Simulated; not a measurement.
# Gd2H2Ge2Co2, PBE: a self-consistent calculation at fixed positions

Program: an electronic-structure code (development build), plane waves with its own PAW datasets. The cell is a known structure type with other elements put in, at an estimated volume. It was generated, and needn't be a real material.

## Input

Lengths are in Å, energies in eV and positions fractional. Keys for the starting density, mixing and convergence are left out.

```yaml
crystal:
  lattice:
    - [3.95287326, 0.0, 0.0]
    - [0.0, 3.95287326, 0.0]
    - [0.0, 0.0, 7.56818735]
  atoms:
    - { symbol: Gd, position: [0.25, 0.25, 0.6709] }
    - { symbol: Gd, position: [0.75, 0.75, 0.3291] }
    - { symbol: H, position: [0.25, 0.75, 0.5] }
    - { symbol: H, position: [0.75, 0.25, 0.5] }
    - { symbol: Ge, position: [0.25, 0.25, 0.1643] }
    - { symbol: Ge, position: [0.75, 0.75, 0.8357] }
    - { symbol: Co, position: [0.75, 0.25, 0.0] }
    - { symbol: Co, position: [0.25, 0.75, 0.0] }
kpoints:
  mp_grid: { grid: [5, 5, 3], shift: [0.5, 0.5, 0.5] }
magnetization:
  spin_polarized: true
scf:
  occupations: { method: fermi_dirac }
hamiltonian:
  pseudopotentials: { kind: paw }
  xc: pbe
basis:
  ecutwfc: 420
```

## Result

- Free energy: -37543.7739 eV per cell, -4692.9717 eV per atom (its zero depends on the PAW datasets)
- Energy extrapolated to zero smearing: -37543.6968 eV per cell
- Valence electrons: 100
- k-points at the start of the run: 12
- Spin: collinear
- Total spin moment of the cell: about 14.1 μB

Electrons near each atom are the smooth valence density's integral over a sphere (radii in Å: Gd 1.40, H 0.66, Ge 1.40, Co 1.39). The spheres may overlap, only waves up to 11 Å⁻¹ are summed, and the values aren't ionic charges. The spin moments are the program's own, from other spheres that don't overlap.

| Atom | Electrons | Spin moment, μB |
|---|---|---|
| Gd 1 | 15.75 | 6.79 |
| Gd 2 | 15.75 | 6.79 |
| H 3 | 0.65 | -0.01 |
| H 4 | 0.65 | -0.01 |
| Ge 5 | 13.35 | -0.01 |
| Ge 6 | 13.35 | -0.01 |
| Co 7 | 16.93 | 0.04 |
| Co 8 | 16.93 | 0.04 |

Long-wave Fourier components of the smooth valence density, as its integral over the cell times exp(-iG·r), in electrons:

| h k l | d, Å | Re | Im |
|---|---|---|---|
| 0 0 1 | 7.568 | 28.4 | 0.00 |
| 0 0 2 | 3.784 | 5.69 | 0.00 |
| 0 1 1 | 3.504 | 2.56 | 0.00 |
| 0 1 -1 | 3.504 | -2.56 | 0.00 |
| 1 0 1 | 3.504 | 2.56 | 0.00 |
| 1 0 -1 | 3.504 | -2.56 | 0.00 |
| 1 1 0 | 2.795 | -12.4 | 0.00 |
| 1 -1 0 | 2.795 | 12.4 | 0.00 |
| 0 1 2 | 2.733 | -32.1 | 0.00 |
| 0 1 -2 | 2.733 | 32.1 | 0.00 |
| 1 0 2 | 2.733 | -32.1 | 0.00 |
| 1 0 -2 | 2.733 | 32.1 | 0.00 |
| 1 1 1 | 2.622 | 21.7 | 0.00 |
| 1 1 -1 | 2.622 | 21.7 | 0.00 |

This state isn't known to be the ground state.
